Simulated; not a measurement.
# Se8La4Cu4, a composed functional: a self-consistent calculation at fixed positions

Program: an electronic-structure code (development build), plane waves with its own PAW datasets. The cell is disordered. It was generated, and needn't be a real material.

## Input

Lengths are in Å, energies in eV and positions fractional. Keys for the starting density, mixing and convergence are left out.

```yaml
crystal:
  lattice:
    - [8.414795, -1.930445, -0.699926]
    - [-0.815255, 6.499826, -0.637133]
    - [0.925676, 0.210563, 7.588602]
  atoms:
    - { symbol: Se, position: [0.14228, 0.337807, 0.956984] }
    - { symbol: Se, position: [0.443343, 0.394263, 0.734369] }
    - { symbol: Se, position: [0.955931, 0.138633, 0.400727] }
    - { symbol: Se, position: [0.893182, 0.992584, 0.076624] }
    - { symbol: La, position: [0.009028, 0.592025, 0.260052] }
    - { symbol: La, position: [0.55907, 0.151379, 0.273116] }
    - { symbol: La, position: [0.662016, 0.721193, 0.474981] }
    - { symbol: La, position: [0.067888, 0.729845, 0.800983] }
    - { symbol: Se, position: [0.32315, 0.796485, 0.495536] }
    - { symbol: Se, position: [0.804111, 0.367029, 0.57849] }
    - { symbol: Se, position: [0.202758, 0.049232, 0.130559] }
    - { symbol: Se, position: [0.208019, 0.111642, 0.555576] }
    - { symbol: Cu, position: [0.459504, 0.818538, 0.815585] }
    - { symbol: Cu, position: [0.688075, 0.332273, 0.902574] }
    - { symbol: Cu, position: [0.899651, 0.088788, 0.743833] }
    - { symbol: Cu, position: [0.307512, 0.419148, 0.329083] }
kpoints:
  mp_grid: { grid: [3, 3, 3], shift: [0.0, 0.5, 0.5] }
magnetization:
  spin_polarized: false
scf:
  occupations: { method: fermi_dirac, width: 0.0373 }
  lower_state_search: "off"
hamiltonian:
  pseudopotentials: { kind: paw }
  xc: { exchange: r2scan, correlation: pbesol }
basis:
  ecutwfc: 500
```

## Result

- Free energy: -95519.1523 eV per cell, -5969.9470 eV per atom (its zero depends on the PAW datasets)
- Energy extrapolated to zero smearing: -95519.1262 eV per cell
- Valence electrons: 248
- k-points at the start of the run: 14
- Spin: not polarised

Electrons near each atom are the smooth valence density's integral over a sphere (radii in Å: Se 1.40, La 1.40, Cu 1.40). The spheres may overlap, only waves up to 11 Å⁻¹ are summed, and the values aren't ionic charges.

| Atom | Electrons |
|---|---|
| Se 1 | 15.03 |
| Se 2 | 14.94 |
| Se 3 | 15.19 |
| Se 4 | 15.02 |
| La 5 | 8.18 |
| La 6 | 8.14 |
| La 7 | 8.21 |
| La 8 | 8.16 |
| Se 9 | 15.15 |
| Se 10 | 15.18 |
| Se 11 | 15.20 |
| Se 12 | 15.07 |
| Cu 13 | 18.07 |
| Cu 14 | 18.17 |
| Cu 15 | 18.31 |
| Cu 16 | 18.30 |

Long-wave Fourier components of the smooth valence density, as the integral over the cell of the density times exp(-iG·r), in electrons:

| h k l | d, Å | Re | Im |
|---|---|---|---|
| 1 0 0 | 8.168 | 16.1 | -18.9 |
| 0 0 1 | 7.621 | -12.9 | 22.5 |
| 0 1 0 | 6.188 | 17.4 | -45.4 |
| 1 -1 0 | 5.977 | 16.2 | 22.6 |
| 1 0 1 | 5.582 | -14.1 | -6.28 |
| 1 0 -1 | 5.562 | 28.4 | 26.2 |
| 0 1 -1 | 4.998 | 6.22 | -1.80 |
| 1 -1 1 | 4.892 | -1.28 | -18.6 |
| 0 1 1 | 4.630 | 5.14 | -9.41 |
| 1 -1 -1 | 4.535 | 5.13 | 12.0 |
| 1 1 0 | 4.295 | 42.8 | -23.7 |
| 2 -1 0 | 4.088 | 21.4 | -10.6 |
| 2 0 0 | 4.084 | -12.0 | 28.0 |
| 1 1 -1 | 3.828 | -25.3 | -6.65 |

This state isn't known to be the ground state.
